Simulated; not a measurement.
# O7K6NBi2, r2SCAN: a self-consistent calculation at fixed positions

Program: an electronic-structure code (development build), plane waves with its own PAW datasets. The cell is a crystal's, with a point defect. It was generated, and needn't be a real material.

## Input

Lengths are in Å, energies in eV and positions fractional. Keys for the starting density, mixing and convergence are left out.

```yaml
crystal:
  lattice:
    - [6.098332, 0.014911, 0.110177]
    - [-1.647057, 6.625865, -0.168831]
    - [-0.693231, -2.094135, 7.374986]
  atoms:
    - { symbol: O, position: [0.011893, 0.10706, 0.242625] }
    - { symbol: O, position: [0.995849, 0.895103, 0.726626] }
    - { symbol: K, position: [0.160778, 0.769863, 0.156948] }
    - { symbol: K, position: [0.844697, 0.222824, 0.826813] }
    - { symbol: O, position: [0.174777, 0.533063, 0.434007] }
    - { symbol: O, position: [0.811387, 0.427676, 0.570437] }
    - { symbol: O, position: [0.780122, 0.491514, 0.134076] }
    - { symbol: "N", position: [0.225687, 0.519048, 0.86056] }
    - { symbol: Bi, position: [0.85841, 0.295104, 0.322703] }
    - { symbol: Bi, position: [0.166306, 0.709319, 0.683648] }
    - { symbol: K, position: [0.340822, 0.210086, 0.537012] }
    - { symbol: K, position: [0.640276, 0.785365, 0.456373] }
    - { symbol: O, position: [0.5627, 0.056832, 0.263708] }
    - { symbol: O, position: [0.477442, 0.939546, 0.727449] }
    - { symbol: K, position: [0.330767, 0.236647, 0.022503] }
    - { symbol: K, position: [0.686113, 0.765488, 0.982707] }
kpoints:
  mp_grid: { grid: [3, 3, 3], shift: [0.5, 0.0, 0.5] }
magnetization:
  spin_polarized: false
scf:
  occupations: { method: methfessel_paxton, width: 0.0348 }
  lower_state_search: "off"
hamiltonian:
  pseudopotentials: { kind: paw }
  xc: r2scan
total_charge: -1
basis:
  ecutwfc: 500
```

## Result

- Free energy: -38432.4516 eV per cell, -2402.0282 eV per atom (its zero depends on the PAW datasets)
- Energy extrapolated to zero smearing: -38432.4516 eV per cell
- Valence electrons: 132
- k-points at the start of the run: 14
- Spin: not polarised

Electrons near each atom are the smooth valence density's integral over a sphere (radii in Å: O 0.95, K 1.40, N 1.02, Bi 1.40). The spheres may overlap, only waves up to 11 Å⁻¹ are summed, and the values aren't ionic charges.

| Atom | Electrons |
|---|---|
| O 1 | 5.87 |
| O 2 | 5.82 |
| K 3 | 7.95 |
| K 4 | 7.95 |
| O 5 | 5.76 |
| O 6 | 5.71 |
| O 7 | 5.56 |
| N 8 | 4.66 |
| Bi 9 | 13.67 |
| Bi 10 | 13.54 |
| K 11 | 7.89 |
| K 12 | 7.91 |
| O 13 | 5.67 |
| O 14 | 5.67 |
| K 15 | 7.87 |
| K 16 | 7.90 |

Long-wave Fourier components of the smooth valence density, as its integral over the cell times exp(-iG·r), in electrons:

| h k l | d, Å | Re | Im |
|---|---|---|---|
| 0 0 1 | 7.341 | -8.01 | -0.38 |
| 0 1 0 | 6.341 | -1.02 | -0.81 |
| 1 0 0 | 5.859 | 13.4 | 0.90 |
| 0 1 -1 | 5.693 | 19.9 | 0.55 |
| 1 -1 0 | 5.030 | -23.2 | 2.65 |
| 1 0 -1 | 4.946 | -15.8 | 1.94 |
| 1 -1 1 | 4.372 | 13.4 | -3.58 |
| 1 0 1 | 4.284 | 11.0 | -0.13 |
| 0 1 1 | 4.226 | -12.4 | 2.61 |
| 1 -1 -1 | 3.958 | 10.3 | -1.53 |
| 1 1 -1 | 3.844 | 14.1 | -1.40 |
| 1 1 0 | 3.821 | -1.77 | -1.61 |
| 0 1 -2 | 3.677 | -30.1 | 1.00 |
| 0 0 2 | 3.670 | -10.7 | -3.83 |

This state isn't known to be the ground state.
